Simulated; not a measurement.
# YbP2Ni2, r2SCAN: a self-consistent calculation at fixed positions

Program: an electronic-structure code (development build), plane waves with its own PAW datasets. The cell matches entry 1538727 of the Crystallography Open Database, at 1.001 times its volume per atom.

## Input

Lengths are in Å, energies in eV and positions fractional. Keys for the starting density, mixing and convergence are left out.

```yaml
crystal:
  lattice:
    - [-1.91749779, 1.91749779, 4.66456235]
    - [1.91749779, -1.91749779, 4.66456235]
    - [1.91749779, 1.91749779, -4.66456235]
  atoms:
    - { symbol: Yb, position: [0.0, 0.0, 0.0] }
    - { symbol: P, position: [0.375, 0.375, 0.0] }
    - { symbol: P, position: [0.625, 0.625, 0.0] }
    - { symbol: Ni, position: [0.75, 0.25, 0.5] }
    - { symbol: Ni, position: [0.25, 0.75, 0.5] }
kpoints:
  mp_grid: { grid: [5, 5, 7], shift: [0.0, 0.0, 0.5] }
magnetization:
  spin_polarized: false
scf:
  occupations: { method: fermi_dirac }
hamiltonian:
  pseudopotentials: { kind: paw }
  xc: r2scan
basis:
  ecutwfc: 500
```

## Result

- Free energy: -27019.9737 eV per cell, -5403.9947 eV per atom (its zero depends on the PAW datasets)
- Energy extrapolated to zero smearing: -27019.9144 eV per cell
- Valence electrons: 70
- k-points at the start of the run: 54
- Spin: not polarised

Electrons near each atom are the smooth valence density's integral over a sphere (radii in Å: Yb 1.40, P 1.39, Ni 1.38). The spheres may overlap, only waves up to 11 Å⁻¹ are summed, and the values aren't ionic charges.

| Atom | Electrons |
|---|---|
| Yb 1 | 22.20 |
| P 2 | 5.12 |
| P 3 | 5.12 |
| Ni 4 | 18.33 |
| Ni 5 | 18.33 |

Long-wave Fourier components of the smooth valence density, as its integral over the cell times exp(-iG·r), in electrons:

| h k l | d, Å | Re | Im |
|---|---|---|---|
| 1 1 -1 | 4.665 | -11.8 | 0.00 |
| 0 1 0 | 3.547 | 14.6 | 0.00 |
| 0 1 -1 | 3.547 | 14.6 | 0.00 |
| 1 0 0 | 3.547 | 14.6 | 0.00 |
| 1 0 -1 | 3.547 | 14.6 | 0.00 |
| 0 0 1 | 2.712 | -7.82 | 0.00 |
| 1 -1 0 | 2.712 | -7.82 | 0.00 |
| 1 2 -2 | 2.415 | 15.5 | 0.00 |
| 1 2 -1 | 2.415 | 15.5 | 0.00 |
| 2 1 -2 | 2.415 | 15.5 | 0.00 |
| 2 1 -1 | 2.415 | 15.5 | 0.00 |
| 0 2 -1 | 2.344 | 37.5 | 0.00 |
| 1 1 0 | 2.344 | 37.5 | 0.00 |
| 1 1 -2 | 2.344 | 37.5 | 0.00 |

This state isn't known to be the ground state.
